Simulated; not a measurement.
# TeN4H12, r2SCAN: a self-consistent calculation at fixed positions

Program: an electronic-structure code (development build), plane waves with its own PAW datasets. The system is an isolated atom, molecule or cluster in a periodic box.

## Input

Lengths are in Å, energies in eV and positions fractional. Keys for the starting density, mixing and convergence are left out.

```yaml
crystal:
  lattice:
    - [10.492604, 0.0, 0.0]
    - [0.0, 13.160038, 0.0]
    - [0.0, 0.0, 13.216596]
  atoms:
    - { symbol: Te, position: [0.483216418, 0.507410065, 0.497375445] }
    - { symbol: "N", position: [0.458722507, 0.573112927, 0.35268457] }
    - { symbol: H, position: [0.545610685, 0.609461315, 0.3191642] }
    - { symbol: H, position: [0.426317019, 0.525349883, 0.301263031] }
    - { symbol: H, position: [0.392567109, 0.632729429, 0.358011072] }
    - { symbol: "N", position: [0.439701011, 0.648785314, 0.569902017] }
    - { symbol: H, position: [0.523154929, 0.693213139, 0.581704474] }
    - { symbol: H, position: [0.379474113, 0.697442221, 0.525746805] }
    - { symbol: H, position: [0.39713628, 0.641787184, 0.637682361] }
    - { symbol: "N", position: [0.51140973, 0.439263601, 0.647558033] }
    - { symbol: H, position: [0.604571662, 0.446964739, 0.666347596] }
    - { symbol: H, position: [0.455457209, 0.476430065, 0.698736969] }
    - { symbol: H, position: [0.492205075, 0.359972277, 0.641224113] }
    - { symbol: "N", position: [0.527547999, 0.364239706, 0.427915496] }
    - { symbol: H, position: [0.620525887, 0.356846063, 0.409946514] }
    - { symbol: H, position: [0.499079037, 0.302557779, 0.471466511] }
    - { symbol: H, position: [0.481842777, 0.357724582, 0.36144598] }
kpoints:
  mp_grid: { grid: [1, 1, 1], shift: [0.0, 0.0, 0.0] }
magnetization:
  spin_polarized: false
scf:
  occupations: { method: gaussian, width: 0.0216 }
  lower_state_search: "off"
hamiltonian:
  pseudopotentials: { kind: paw }
  xc: r2scan
basis:
  ecutwfc: 500
```

## Result

- Free energy: -8721.9729 eV per cell, -513.0572 eV per atom (its zero depends on the PAW datasets)
- Energy extrapolated to zero smearing: -8721.9729 eV per cell
- Valence electrons: 48
- k-points at the start of the run: 1
- Spin: not polarised

Electrons near each atom are the smooth valence density's integral over a sphere (radii in Å: Te 1.40, N 1.02, H 0.66). The spheres may overlap, only waves up to 11 Å⁻¹ are summed, and the values aren't ionic charges.

| Atom | Electrons |
|---|---|
| Te 1 | 14.36 |
| N 2 | 5.48 |
| H 3 | 0.78 |
| H 4 | 1.01 |
| H 5 | 0.89 |
| N 6 | 5.48 |
| H 7 | 0.87 |
| H 8 | 0.85 |
| H 9 | 0.97 |
| N 10 | 5.50 |
| H 11 | 0.96 |
| H 12 | 0.94 |
| H 13 | 0.86 |
| N 14 | 5.56 |
| H 15 | 0.97 |
| H 16 | 0.91 |
| H 17 | 0.98 |

Long-wave Fourier components of the smooth valence density, as its integral over the cell times exp(-iG·r), in electrons:

| h k l | d, Å | Re | Im |
|---|---|---|---|
| 0 0 1 | 13.217 | -37.6 | -0.46 |
| 0 1 0 | 13.160 | -37.9 | 1.79 |
| 1 0 0 | 10.493 | -43.4 | -4.48 |
| 0 1 1 | 9.325 | 29.6 | -1.01 |
| 0 1 -1 | 9.325 | 29.8 | -1.78 |
| 1 0 1 | 8.218 | 34.0 | 3.90 |
| 1 0 -1 | 8.218 | 34.6 | 3.21 |
| 1 1 0 | 8.204 | 39.1 | 2.27 |
| 1 -1 0 | 8.204 | 30.4 | 4.40 |
| 1 1 1 | 6.970 | -30.3 | -2.05 |
| 1 1 -1 | 6.970 | -31.6 | -1.51 |
| 1 -1 1 | 6.970 | -23.3 | -3.74 |
| 1 -1 -1 | 6.970 | -24.7 | -3.19 |
| 0 0 2 | 6.608 | 16.9 | 0.54 |

This state isn't known to be the ground state.
